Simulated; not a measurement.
# CoF6Zn, PBE: a self-consistent calculation at fixed positions

Program: an electronic-structure code (development build), plane waves with its own PAW datasets. The cell is a known structure type with other elements put in, then strained and with its atoms displaced. It was generated, and needn't be a real material.

## Input

Lengths are in Å, energies in eV and positions fractional. Keys for the starting density, mixing and convergence are left out.

```yaml
crystal:
  lattice:
    - [2.498666, 4.238266, 0.006796]
    - [-2.569335, 4.279067, 0.031801]
    - [0.000426, -2.818498, 4.401255]
  atoms:
    - { symbol: Co, position: [0.983947, 0.992518, 0.013919] }
    - { symbol: F, position: [0.210282, 0.661286, 0.748285] }
    - { symbol: F, position: [0.854847, 0.262658, 0.74831] }
    - { symbol: F, position: [0.673139, 0.861948, 0.740798] }
    - { symbol: F, position: [0.789347, 0.356984, 0.257451] }
    - { symbol: F, position: [0.176749, 0.750552, 0.253343] }
    - { symbol: F, position: [0.366304, 0.153736, 0.252779] }
    - { symbol: Zn, position: [0.508588, 0.502363, 0.495244] }
kpoints:
  mp_grid: { grid: [5, 4, 4], shift: [0.5, 0.5, 0.5] }
magnetization:
  spin_polarized: false
scf:
  occupations: { method: fermi_dirac }
  lower_state_search: "off"
hamiltonian:
  pseudopotentials: { kind: paw }
  xc: pbe
basis:
  ecutwfc: 420
```

## Result

- Free energy: -13292.2271 eV per cell, -1661.5284 eV per atom (its zero depends on the PAW datasets)
- Energy extrapolated to zero smearing: -13292.1066 eV per cell
- Valence electrons: 71
- k-points at the start of the run: 40
- Spin: not polarised

Electrons near each atom are the smooth valence density's integral over a sphere (radii in Å: Co 1.39, F 0.96, Zn 1.40). The spheres may overlap, only waves up to 11 Å⁻¹ are summed, and the values aren't ionic charges.

| Atom | Electrons |
|---|---|
| Co 1 | 18.16 |
| F 2 | 6.67 |
| F 3 | 6.67 |
| F 4 | 6.76 |
| F 5 | 6.71 |
| F 6 | 6.75 |
| F 7 | 6.69 |
| Zn 8 | 12.36 |

Long-wave Fourier components of the smooth valence density, as its integral over the cell times exp(-iG·r), in electrons:

| h k l | d, Å | Re | Im |
|---|---|---|---|
| 0 0 1 | 4.414 | 3.40 | -1.51 |
| 0 1 0 | 4.180 | 4.31 | 0.77 |
| 1 0 0 | 4.106 | 6.90 | 2.09 |
| 1 1 -1 | 4.043 | 7.11 | 4.44 |
| 0 1 -1 | 3.634 | 29.2 | 0.84 |
| 1 0 -1 | 3.627 | 30.2 | -0.91 |
| 1 1 0 | 3.596 | 27.7 | 1.57 |
| 0 1 1 | 2.659 | 13.0 | 0.04 |
| 1 0 1 | 2.623 | 12.3 | 1.55 |
| 1 1 -2 | 2.602 | 13.2 | 1.75 |
| 1 -1 0 | 2.534 | 4.14 | 0.01 |
| 1 2 -1 | 2.494 | 4.80 | 5.23 |
| 2 1 -1 | 2.460 | 9.00 | 4.42 |
| 1 0 -2 | 2.262 | 0.81 | 3.32 |

This state isn't known to be the ground state.
